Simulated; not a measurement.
# Eu2Lu2Cu2Au6, r2SCAN: a self-consistent calculation at fixed positions

Program: an electronic-structure code (development build), plane waves with its own PAW datasets. The cell is disordered. It was generated, and needn't be a real material.

## Input

Lengths are in Å, energies in eV and positions fractional. Keys for the starting density, mixing and convergence are left out.

```yaml
crystal:
  lattice:
    - [7.223762, -0.149926, -0.858666]
    - [-1.023225, 7.496716, -0.67666]
    - [0.681587, -0.706621, 5.121366]
  atoms:
    - { symbol: Eu, position: [0.831642, 0.735551, 0.958694] }
    - { symbol: Eu, position: [0.855201, 0.278488, 0.804109] }
    - { symbol: Lu, position: [0.075392, 0.538019, 0.454309] }
    - { symbol: Lu, position: [0.613284, 0.107606, 0.238825] }
    - { symbol: Cu, position: [0.969111, 0.901288, 0.514883] }
    - { symbol: Cu, position: [0.570028, 0.496208, 0.220819] }
    - { symbol: Au, position: [0.615243, 0.823253, 0.531799] }
    - { symbol: Au, position: [0.309315, 0.258489, 0.549537] }
    - { symbol: Au, position: [0.296624, 0.859889, 0.345477] }
    - { symbol: Au, position: [0.022676, 0.137942, 0.223737] }
    - { symbol: Au, position: [0.255182, 0.526787, 0.949553] }
    - { symbol: Au, position: [0.330957, 0.850368, 0.843435] }
kpoints:
  mp_grid: { grid: [3, 3, 4], shift: [0.5, 0.0, 0.0] }
magnetization:
  spin_polarized: false
scf:
  occupations: { method: fermi_dirac, width: 0.0637 }
  lower_state_search: standard
hamiltonian:
  pseudopotentials: { kind: paw }
  xc: r2scan
basis:
  ecutwfc: 500
```

## Result

- Free energy: -139278.0221 eV per cell, -11606.5018 eV per atom (its zero depends on the PAW datasets)
- Energy extrapolated to zero smearing: -139277.9285 eV per cell
- Valence electrons: 236
- k-points at the start of the run: 19
- Spin: not polarised

Electrons near each atom are the smooth valence density's integral over a sphere (radii in Å: Eu 1.40, Lu 1.40, Cu 1.40, Au 1.40). The spheres may overlap, only waves up to 11 Å⁻¹ are summed, and the values aren't ionic charges.

| Atom | Electrons |
|---|---|
| Eu 1 | 14.72 |
| Eu 2 | 14.76 |
| Lu 3 | 22.84 |
| Lu 4 | 22.82 |
| Cu 5 | 18.57 |
| Cu 6 | 18.27 |
| Au 7 | 18.04 |
| Au 8 | 17.90 |
| Au 9 | 18.09 |
| Au 10 | 17.96 |
| Au 11 | 17.96 |
| Au 12 | 18.03 |

Long-wave Fourier components of the smooth valence density, as its integral over the cell times exp(-iG·r), in electrons:

| h k l | d, Å | Re | Im |
|---|---|---|---|
| 0 1 0 | 7.300 | 10.4 | 16.6 |
| 1 0 0 | 7.200 | 4.81 | -15.7 |
| 1 -1 0 | 5.540 | -13.8 | 18.7 |
| 0 0 1 | 5.063 | -28.6 | -29.1 |
| 1 1 0 | 4.793 | 2.15 | 11.0 |
| 0 1 -1 | 4.722 | -2.11 | 3.59 |
| 1 0 -1 | 4.178 | -21.6 | -2.80 |
| 1 0 1 | 4.106 | -3.21 | 25.1 |
| 1 -1 1 | 4.093 | -13.9 | 1.85 |
| 1 1 -1 | 3.818 | 19.4 | 4.11 |
| 0 1 1 | 3.761 | -30.0 | -13.3 |
| 0 2 0 | 3.650 | 2.50 | 11.2 |
| 2 0 0 | 3.600 | 2.63 | -7.94 |
| 1 -2 0 | 3.462 | -13.0 | -3.97 |

This state isn't known to be the ground state.
